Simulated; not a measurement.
# Tl4Pb2Hf2S8, r2SCAN: a self-consistent calculation at fixed positions

Program: an electronic-structure code (development build), plane waves with its own PAW datasets. The cell is strained, with displaced atoms. It was generated, and needn't be a real material.

## Input

Lengths are in Å, energies in eV and positions fractional. Keys for the starting density, mixing and convergence are left out.

```yaml
crystal:
  lattice:
    - [0.032818, 8.334947, 0.023268]
    - [7.679525, -4.136613, 0.003685]
    - [2.190323, -0.009086, -6.522747]
  atoms:
    - { symbol: Tl, position: [0.648509, 0.500548, 0.761217] }
    - { symbol: Tl, position: [0.123881, 0.498472, 0.765088] }
    - { symbol: Tl, position: [0.371152, 0.489796, 0.222247] }
    - { symbol: Tl, position: [0.881569, 0.516885, 0.256441] }
    - { symbol: Pb, position: [0.628591, 0.023912, 0.732423] }
    - { symbol: Pb, position: [0.384102, 0.01066, 0.263316] }
    - { symbol: Hf, position: [0.110614, 0.986099, 0.763109] }
    - { symbol: Hf, position: [0.866992, 0.012018, 0.257406] }
    - { symbol: S, position: [0.188221, 0.176506, 0.989566] }
    - { symbol: S, position: [0.008305, 0.793431, 0.522612] }
    - { symbol: S, position: [0.799739, 0.801124, 0.996109] }
    - { symbol: S, position: [0.988702, 0.180692, 0.510308] }
    - { symbol: S, position: [0.464496, 0.233233, 0.529049] }
    - { symbol: S, position: [0.218579, 0.773671, 0.942159] }
    - { symbol: S, position: [0.571536, 0.796617, 0.472829] }
    - { symbol: S, position: [0.781305, 0.213473, 0.033449] }
kpoints:
  mp_grid: { grid: [3, 3, 3], shift: [0.5, 0.5, 0.0] }
magnetization:
  spin_polarized: false
scf:
  occupations: { method: fermi_dirac }
  lower_state_search: "off"
hamiltonian:
  pseudopotentials: { kind: paw }
  xc: r2scan
total_charge: -2
basis:
  ecutwfc: 500
```

## Result

- Free energy: -108385.2322 eV per cell, -6774.0770 eV per atom (its zero depends on the PAW datasets)
- Energy extrapolated to zero smearing: -108385.0937 eV per cell
- Valence electrons: 182
- k-points at the start of the run: 14
- Spin: not polarised

Electrons near each atom are the smooth valence density's integral over a sphere (radii in Å: Tl 1.40, Pb 1.40, Hf 1.40, S 1.32). The spheres may overlap, only waves up to 11 Å⁻¹ are summed, and the values aren't ionic charges.

| Atom | Electrons |
|---|---|
| Tl 1 | 11.24 |
| Tl 2 | 11.26 |
| Tl 3 | 11.21 |
| Tl 4 | 11.23 |
| Pb 5 | 11.92 |
| Pb 6 | 11.88 |
| Hf 7 | 23.98 |
| Hf 8 | 24.00 |
| S 9 | 5.45 |
| S 10 | 5.40 |
| S 11 | 5.40 |
| S 12 | 5.46 |
| S 13 | 5.32 |
| S 14 | 5.41 |
| S 15 | 5.40 |
| S 16 | 5.45 |

Long-wave Fourier components of the smooth valence density, as its integral over the cell times exp(-iG·r), in electrons:

| h k l | d, Å | Re | Im |
|---|---|---|---|
| 0 1 0 | 7.300 | 37.9 | -1.46 |
| 1 0 0 | 7.267 | 24.9 | 5.10 |
| 1 -1 0 | 7.210 | 18.1 | -1.31 |
| 0 0 1 | 6.527 | 1.62 | 2.39 |
| 0 1 1 | 5.877 | -7.84 | 0.37 |
| 1 -1 -1 | 5.280 | -21.0 | 0.29 |
| 1 0 1 | 5.273 | 22.7 | -0.14 |
| 1 0 -1 | 4.525 | -12.1 | -8.59 |
| 1 -1 1 | 4.492 | 21.7 | -0.84 |
| 0 1 -1 | 4.244 | -0.50 | 0.37 |
| 1 1 0 | 4.220 | 17.3 | 5.88 |
| 1 -2 0 | 4.186 | 9.45 | 2.87 |
| 2 -1 0 | 4.167 | -1.39 | 0.05 |
| 1 1 1 | 4.086 | 18.5 | 3.33 |

This state isn't known to be the ground state.
